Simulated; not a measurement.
# F6Rb3Mo, a composed functional: a self-consistent calculation at fixed positions

Program: an electronic-structure code (development build), plane waves with its own PAW datasets. The cell is a known structure type with other elements put in, then strained and with its atoms displaced. It was generated, and needn't be a real material.

## Input

Lengths are in Å, energies in eV and positions fractional. Keys for the starting density, mixing and convergence are left out.

```yaml
crystal:
  lattice:
    - [-0.006339, 6.337559, -0.031309]
    - [6.410758, -0.006339, -0.040963]
    - [3.231602, 3.188076, -4.655926]
  atoms:
    - { symbol: F, position: [0.212422, 0.217347, 0.564206] }
    - { symbol: F, position: [0.793653, 0.78991, 0.413015] }
    - { symbol: Rb, position: [0.753625, 0.245375, 0.500392] }
    - { symbol: Rb, position: [0.243795, 0.745944, 0.509172] }
    - { symbol: Rb, position: [0.504055, 0.504962, 0.999729] }
    - { symbol: F, position: [0.003843, 0.29347, 0.99431] }
    - { symbol: F, position: [0.291152, 0.005998, 0.000269] }
    - { symbol: F, position: [0.99297, 0.714063, 0.003589] }
    - { symbol: F, position: [0.699643, 0.997736, 0.002896] }
    - { symbol: Mo, position: [0.016062, 0.010812, 0.982634] }
kpoints:
  mp_grid: { grid: [4, 4, 4], shift: [0.0, 0.5, 0.0] }
magnetization:
  spin_polarized: false
scf:
  occupations: { method: fermi_dirac, width: 0.0824 }
  lower_state_search: "off"
hamiltonian:
  pseudopotentials: { kind: paw }
  xc: { exchange: r2scan, correlation: pbesol }
basis:
  ecutwfc: 500
```

## Result

- Free energy: -19703.5906 eV per cell, -1970.3591 eV per atom (its zero depends on the PAW datasets)
- Energy extrapolated to zero smearing: -19703.4519 eV per cell
- Valence electrons: 83
- k-points at the start of the run: 32
- Spin: not polarised

Electrons near each atom are the smooth valence density's integral over a sphere (radii in Å: F 0.96, Rb 1.40, Mo 1.40). The spheres may overlap, only waves up to 11 Å⁻¹ are summed, and the values aren't ionic charges.

| Atom | Electrons |
|---|---|
| F 1 | 6.81 |
| F 2 | 6.79 |
| Rb 3 | 7.50 |
| Rb 4 | 7.50 |
| Rb 5 | 7.47 |
| F 6 | 6.86 |
| F 7 | 6.88 |
| F 8 | 6.86 |
| F 9 | 6.82 |
| Mo 10 | 14.17 |

Long-wave Fourier components of the smooth valence density, as its integral over the cell times exp(-iG·r), in electrons:

| h k l | d, Å | Re | Im |
|---|---|---|---|
| 0 1 1 | 5.298 | 17.7 | 0.56 |
| 1 0 1 | 5.250 | 16.9 | 0.58 |
| 0 1 0 | 5.236 | 17.4 | -0.68 |
| 1 0 0 | 5.202 | 17.6 | -0.93 |
| 0 0 1 | 4.619 | 18.4 | 0.65 |
| 1 -1 0 | 4.511 | 11.0 | -0.22 |
| 1 1 1 | 4.502 | 9.90 | -0.61 |
| 1 1 2 | 3.250 | 5.73 | -1.07 |
| 1 -1 -1 | 3.231 | 6.44 | -0.55 |
| 1 -1 1 | 3.224 | 5.75 | -0.75 |
| 0 2 1 | 3.205 | 34.7 | 0.06 |
| 1 1 0 | 3.199 | 4.58 | -0.88 |
| 2 0 1 | 3.169 | 34.9 | -0.90 |
| 0 1 2 | 2.790 | 5.26 | 0.01 |

This state isn't known to be the ground state.
